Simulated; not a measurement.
# Bi4Rh2O8, r2SCAN: a self-consistent calculation at fixed positions

Program: an electronic-structure code (development build), plane waves with its own PAW datasets. The cell is a known structure type with other elements put in, at an estimated volume. It was generated, and needn't be a real material.

## Input

Lengths are in Å, energies in eV and positions fractional. Keys for the starting density, mixing and convergence are left out.

```yaml
crystal:
  lattice:
    - [0.0, 0.0, 5.936245]
    - [4.33138, -4.33138, 2.968123]
    - [4.33138, 4.33138, -2.968123]
  atoms:
    - { symbol: Bi, position: [0.3222, 0.8556, 0.5] }
    - { symbol: Bi, position: [0.1778, 0.5, 0.8556] }
    - { symbol: Bi, position: [0.6778, 0.1444, 0.5] }
    - { symbol: Bi, position: [0.8222, 0.5, 0.1444] }
    - { symbol: Rh, position: [0.1699, 0.0, 0.0] }
    - { symbol: Rh, position: [0.6699, 0.0, 0.0] }
    - { symbol: O, position: [0.248, 0.112, 0.308] }
    - { symbol: O, position: [0.36, 0.692, 0.112] }
    - { symbol: O, position: [0.052, 0.888, 0.692] }
    - { symbol: O, position: [0.94, 0.308, 0.888] }
    - { symbol: O, position: [0.748, 0.692, 0.888] }
    - { symbol: O, position: [0.86, 0.888, 0.308] }
    - { symbol: O, position: [0.552, 0.308, 0.112] }
    - { symbol: O, position: [0.44, 0.112, 0.692] }
kpoints:
  mp_grid: { grid: [4, 3, 3], shift: [0.0, 0.5, 0.5] }
magnetization:
  spin_polarized: false
scf:
  occupations: { method: fermi_dirac }
  lower_state_search: "off"
hamiltonian:
  pseudopotentials: { kind: paw }
  xc: r2scan
basis:
  ecutwfc: 500
```

## Result

- Free energy: -67015.4273 eV per cell, -4786.8162 eV per atom (its zero depends on the PAW datasets)
- Energy extrapolated to zero smearing: -67015.3437 eV per cell
- Valence electrons: 142
- k-points at the start of the run: 14
- Spin: not polarised

Electrons near each atom are the smooth valence density's integral over a sphere (radii in Å: Bi 1.40, Rh 1.40, O 0.95). The spheres may overlap, only waves up to 11 Å⁻¹ are summed, and the values aren't ionic charges.

| Atom | Electrons |
|---|---|
| Bi 1 | 12.71 |
| Bi 2 | 12.71 |
| Bi 3 | 12.71 |
| Bi 4 | 12.71 |
| Rh 5 | 16.55 |
| Rh 6 | 16.55 |
| O 7 | 5.69 |
| O 8 | 5.69 |
| O 9 | 5.69 |
| O 10 | 5.69 |
| O 11 | 5.69 |
| O 12 | 5.69 |
| O 13 | 5.69 |
| O 14 | 5.69 |

Long-wave Fourier components of the smooth valence density, as its integral over the cell times exp(-iG·r), in electrons:

| h k l | d, Å | Re | Im |
|---|---|---|---|
| 0 0 1 | 6.125 | 29.7 | 0.00 |
| 0 1 0 | 6.125 | 29.7 | 0.00 |
| 0 1 1 | 4.331 | -10.5 | 0.00 |
| 0 1 -1 | 4.331 | -10.5 | 0.00 |
| 1 0 1 | 3.244 | 17.0 | 9.82 |
| 1 0 -2 | 3.244 | -17.0 | -9.82 |
| 1 1 1 | 3.244 | -17.0 | -9.82 |
| 1 1 -2 | 3.244 | 17.0 | 9.82 |
| 1 2 0 | 3.244 | 17.0 | 9.82 |
| 1 2 -1 | 3.244 | -17.0 | -9.82 |
| 1 -1 0 | 3.244 | -17.0 | -9.82 |
| 1 -1 -1 | 3.244 | 17.0 | 9.82 |
| 0 0 2 | 3.063 | 22.9 | 0.00 |
| 0 2 0 | 3.063 | 22.9 | 0.00 |

This state isn't known to be the ground state.
